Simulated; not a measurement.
# Cs2Fe2F6, PBE: a self-consistent calculation at fixed positions

Program: an electronic-structure code (development build), plane waves with its own PAW datasets. The cell is a known structure type with other elements put in, then strained and with its atoms displaced. It was generated, and needn't be a real material.

## Input

Lengths are in Å, energies in eV and positions fractional. Keys for the starting density, mixing and convergence are left out.

```yaml
crystal:
  lattice:
    - [6.142161, -0.004709, 0.034554]
    - [-3.075158, 5.310477, -0.027492]
    - [0.028939, -0.009879, 5.063946]
  atoms:
    - { symbol: Cs, position: [0.368333, 0.687903, 0.723093] }
    - { symbol: Cs, position: [0.684487, 0.341946, 0.278867] }
    - { symbol: Fe, position: [0.002723, 0.010165, 0.031214] }
    - { symbol: Fe, position: [0.003106, 0.005042, 0.505832] }
    - { symbol: F, position: [0.100806, 0.814101, 0.248567] }
    - { symbol: F, position: [0.312039, 0.185626, 0.765311] }
    - { symbol: F, position: [0.107399, 0.243072, 0.281322] }
    - { symbol: F, position: [0.788839, 0.143362, 0.734349] }
    - { symbol: F, position: [0.678401, 0.836924, 0.239525] }
    - { symbol: F, position: [0.832834, 0.671664, 0.732434] }
kpoints:
  mp_grid: { grid: [4, 4, 4], shift: [0.5, 0.0, 0.5] }
magnetization:
  spin_polarized: false
scf:
  occupations: { method: fermi_dirac, width: 0.0741 }
  lower_state_search: "off"
hamiltonian:
  pseudopotentials: { kind: paw }
  xc: pbe
basis:
  ecutwfc: 420
```

## Result

- Free energy: -25153.9209 eV per cell, -2515.3921 eV per atom (its zero depends on the PAW datasets)
- Energy extrapolated to zero smearing: -25153.8486 eV per cell
- Valence electrons: 92
- k-points at the start of the run: 32
- Spin: not polarised

Electrons near each atom are the smooth valence density's integral over a sphere (radii in Å: Cs 1.40, Fe 1.40, F 0.96). The spheres may overlap, only waves up to 11 Å⁻¹ are summed, and the values aren't ionic charges.

| Atom | Electrons |
|---|---|
| Cs 1 | 6.72 |
| Cs 2 | 6.74 |
| Fe 3 | 16.17 |
| Fe 4 | 16.34 |
| F 5 | 6.71 |
| F 6 | 6.66 |
| F 7 | 6.87 |
| F 8 | 6.65 |
| F 9 | 6.68 |
| F 10 | 6.66 |

Long-wave Fourier components of the smooth valence density, as its integral over the cell times exp(-iG·r), in electrons:

| h k l | d, Å | Re | Im |
|---|---|---|---|
| 1 -1 0 | 5.320 | 32.5 | 0.20 |
| 1 0 0 | 5.313 | 31.3 | 4.65 |
| 0 1 0 | 5.308 | 32.1 | -1.07 |
| 0 0 1 | 5.064 | -3.82 | -1.96 |
| 1 -1 1 | 3.689 | 1.32 | -4.02 |
| 1 0 1 | 3.680 | -1.60 | -8.49 |
| 0 1 -1 | 3.671 | -1.45 | 4.29 |
| 0 1 1 | 3.657 | 3.03 | -3.31 |
| 1 0 -1 | 3.651 | -0.74 | 6.94 |
| 1 -1 -1 | 3.646 | -0.76 | 2.99 |
| 2 -1 0 | 3.071 | 20.1 | -7.29 |
| 1 -2 0 | 3.068 | 19.4 | 6.35 |
| 1 1 0 | 3.064 | 18.9 | -1.87 |
| 2 -2 0 | 2.660 | 7.88 | -1.06 |

This state isn't known to be the ground state.
